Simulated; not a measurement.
# EuPd3B, r2SCAN +U: a self-consistent calculation at fixed positions

Program: an electronic-structure code (development build), plane waves with its own PAW datasets. The cell is a slab in vacuum. It was generated, and needn't be a real material.

## Input

Lengths are in Å, energies in eV and positions fractional. Keys for the starting density, mixing and convergence are left out.

```yaml
crystal:
  lattice:
    - [4.288988, 0.0, 0.0]
    - [0.037928, 4.323714, 0.0]
    - [0.0, 0.0, 19.37432152]
  atoms:
    - { symbol: Eu, position: [0.999006, 0.024121, 0.56127496], spin: 7.0 }
    - { symbol: Pd, position: [0.02214, 0.517109, 0.43872504], spin: 1.0 }
    - { symbol: Pd, position: [0.457388, 0.032162, 0.45997437], spin: 1.0 }
    - { symbol: Pd, position: [0.482548, 0.499741, 0.56096786], spin: 1.0 }
    - { symbol: B, position: [0.557671, 0.534401, 0.463109] }
kpoints:
  mp_grid: { grid: [4, 4, 1], shift: [0.5, 0.5, 0.0] }
magnetization:
  spin_polarized: true
scf:
  occupations: { method: cold, width: 0.0289 }
hamiltonian:
  pseudopotentials: { kind: paw }
  xc: r2scan
  hubbard:
    projectors: all-electron-ortho-atomic
    sites:
      - { species: Eu, l: f, u_eff: 4.93 }
      - { species: Pd, l: d, u_eff: 3.87 }
efield:
  axis: 3
  dipole_correction: true
basis:
  ecutwfc: 500
```

## Result

- Free energy: -29889.9070 eV per cell, -5977.9814 eV per atom (its zero depends on the PAW datasets)
- Energy extrapolated to zero smearing: -29889.9070 eV per cell
- Valence electrons: 74
- k-points at the start of the run: 8
- Spin: collinear
- Total spin moment of the cell: about 7.5 μB

Electrons near each atom are the smooth valence density's integral over a sphere (radii in Å: Eu 1.40, Pd 1.40, B 1.15). The spheres may overlap, only waves up to 11 Å⁻¹ are summed, and the values aren't ionic charges. The spin moments are the program's own, from other spheres that don't overlap.

| Atom | Electrons | Spin moment, μB |
|---|---|---|
| Eu 1 | 14.89 | 6.90 |
| Pd 2 | 17.35 | -0.01 |
| Pd 3 | 17.43 | 0.03 |
| Pd 4 | 17.56 | -0.03 |
| B 5 | 2.95 | 0.00 |

Long-wave Fourier components of the smooth valence density, as its integral over the cell times exp(-iG·r), in electrons:

| h k l | d, Å | Re | Im |
|---|---|---|---|
| 0 0 1 | 19.374 | -68.6 | 1.08 |
| 0 0 2 | 9.687 | 53.7 | -1.42 |
| 0 0 3 | 6.458 | -33.0 | 0.65 |
| 0 0 4 | 4.844 | 11.0 | 1.12 |
| 0 1 0 | 4.324 | -4.29 | -2.83 |
| 1 0 0 | 4.289 | -3.47 | -6.56 |
| 0 1 1 | 4.220 | 4.09 | 4.11 |
| 0 1 -1 | 4.220 | 2.78 | 1.30 |
| 1 0 1 | 4.188 | 2.84 | 3.91 |
| 1 0 -1 | 4.188 | 4.78 | 8.41 |
| 0 1 2 | 3.948 | -2.24 | -4.62 |
| 0 1 -2 | 3.948 | 0.01 | -0.08 |
| 1 0 2 | 3.922 | -2.92 | -1.29 |
| 1 0 -2 | 3.922 | -6.54 | -8.83 |

This state isn't known to be the ground state.
